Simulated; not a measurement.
# I2B, a composed functional: a self-consistent calculation at fixed positions

Program: an electronic-structure code (development build), plane waves with its own PAW datasets. The system is an isolated atom, molecule or cluster in a periodic box.

## Input

Lengths are in Å, energies in eV and positions fractional. Keys for the starting density, mixing and convergence are left out.

```yaml
crystal:
  lattice:
    - [9.417358, 0.0, 0.0]
    - [0.0, 9.956259, 0.0]
    - [0.0, 0.0, 8.773363]
  atoms:
    - { symbol: I, position: [0.612847755, 0.633803058, 0.455134503] }
    - { symbol: B, position: [0.514682878, 0.451211094, 0.41557055] }
    - { symbol: I, position: [0.387152245, 0.366196942, 0.58442945] }
kpoints:
  mp_grid: { grid: [1, 1, 1], shift: [0, 0, 0] }
magnetization:
  spin_polarized: true
scf:
  occupations: { method: fermi_dirac }
hamiltonian:
  pseudopotentials: { kind: paw }
  xc:
    exchange: pbe
    correlation: pbe
    exx: { coeff: 0.423, omega: 0.217 }
basis:
  ecutwfc: 420
```

## Result

- Free energy: -15195.5378 eV per cell, -5065.1793 eV per atom (its zero depends on the PAW datasets)
- Valence electrons: 37
- k-points at the start of the run: 1
- Spin: collinear
- Total spin moment of the cell: about 1.0 μB

Electrons near each atom are the smooth valence density's integral over a sphere (radii in Å: I 1.40, B 1.15). The spheres may overlap, only waves up to 11 Å⁻¹ are summed, and the values aren't ionic charges. The spin moments are the program's own, from other spheres that don't overlap.

| Atom | Electrons | Spin moment, μB |
|---|---|---|
| I 1 | 15.19 | 0.03 |
| B 2 | 2.59 | 0.39 |
| I 3 | 15.18 | 0.03 |

Long-wave Fourier components of the smooth valence density, as its integral over the cell times exp(-iG·r), in electrons:

| h k l | d, Å | Re | Im |
|---|---|---|---|
| 0 1 0 | 9.956 | -24.1 | -0.83 |
| 1 0 0 | 9.417 | -27.0 | 0.25 |
| 0 0 1 | 8.773 | -31.1 | 2.21 |
| 1 1 0 | 6.842 | 3.11 | 0.50 |
| 1 -1 0 | 6.842 | 32.3 | -1.02 |
| 0 1 1 | 6.582 | 28.6 | -1.51 |
| 0 1 -1 | 6.582 | 11.9 | 0.68 |
| 1 0 1 | 6.419 | 30.4 | -2.43 |
| 1 0 -1 | 6.419 | 15.0 | 0.29 |
| 1 1 1 | 5.395 | -13.3 | 0.02 |
| 1 1 -1 | 5.395 | 8.44 | 1.93 |
| 1 -1 1 | 5.395 | -26.4 | 2.70 |
| 1 -1 -1 | 5.395 | -28.3 | -1.52 |
| 0 2 0 | 4.978 | -1.26 | 1.13 |

This state isn't known to be the ground state.
